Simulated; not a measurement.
# Ru2Nd2Si2, a composed functional: a self-consistent calculation at fixed positions

Program: an electronic-structure code (development build), plane waves with its own PAW datasets. The cell is a known structure type with other elements put in, at an estimated volume. It was generated, and needn't be a real material.

## Input

Lengths are in Å, energies in eV and positions fractional. Keys for the starting density, mixing and convergence are left out.

```yaml
crystal:
  lattice:
    - [4.13191788, 0.0, 0.0]
    - [0.0, 4.13191788, 0.0]
    - [0.0, 0.0, 6.7813922]
  atoms:
    - { symbol: Ru, position: [0.75, 0.25, 0.0] }
    - { symbol: Ru, position: [0.25, 0.75, 0.0] }
    - { symbol: Nd, position: [0.25, 0.25, 0.676] }
    - { symbol: Nd, position: [0.75, 0.75, 0.324] }
    - { symbol: Si, position: [0.25, 0.25, 0.173] }
    - { symbol: Si, position: [0.75, 0.75, 0.827] }
kpoints:
  mp_grid: { grid: [4, 4, 3], shift: [0.5, 0.5, 0.5] }
magnetization:
  spin_polarized: false
scf:
  occupations: { method: fermi_dirac }
  lower_state_search: "off"
hamiltonian:
  pseudopotentials: { kind: paw }
  xc:
    exchange: { pbe: { weight: 1.0, kappa: 0.785, mu: 0.1989 } }
    correlation: { pbe: { weight: 1.0, beta: 0.0689 } }
basis:
  ecutwfc: 420
```

## Result

- Free energy: -27606.2214 eV per cell, -4601.0369 eV per atom (its zero depends on the PAW datasets)
- Energy extrapolated to zero smearing: -27605.6741 eV per cell
- Valence electrons: 68
- k-points at the start of the run: 6
- Spin: not polarised

Electrons near each atom are the smooth valence density's integral over a sphere (radii in Å: Ru 1.40, Nd 1.40, Si 1.40). The spheres may overlap, only waves up to 11 Å⁻¹ are summed, and the values aren't ionic charges.

| Atom | Electrons |
|---|---|
| Ru 1 | 15.59 |
| Ru 2 | 15.59 |
| Nd 3 | 11.60 |
| Nd 4 | 11.60 |
| Si 5 | 3.95 |
| Si 6 | 3.95 |

Long-wave Fourier components of the smooth valence density, as its integral over the cell times exp(-iG·r), in electrons:

| h k l | d, Å | Re | Im |
|---|---|---|---|
| 0 0 1 | 6.781 | 21.3 | 0.00 |
| 0 1 1 | 3.529 | 11.2 | 0.00 |
| 0 1 -1 | 3.529 | -11.2 | 0.00 |
| 1 0 1 | 3.529 | 11.2 | 0.00 |
| 1 0 -1 | 3.529 | -11.2 | 0.00 |
| 0 0 2 | 3.391 | 10.5 | 0.00 |
| 1 1 0 | 2.922 | 4.27 | 0.00 |
| 1 -1 0 | 2.922 | -4.27 | 0.00 |
| 1 1 1 | 2.683 | 21.6 | 0.00 |
| 1 1 -1 | 2.683 | 21.6 | 0.00 |
| 1 -1 1 | 2.683 | -21.6 | 0.00 |
| 1 -1 -1 | 2.683 | -21.6 | 0.00 |
| 0 1 2 | 2.621 | -9.69 | 0.00 |
| 0 1 -2 | 2.621 | 9.69 | 0.00 |

This state isn't known to be the ground state.
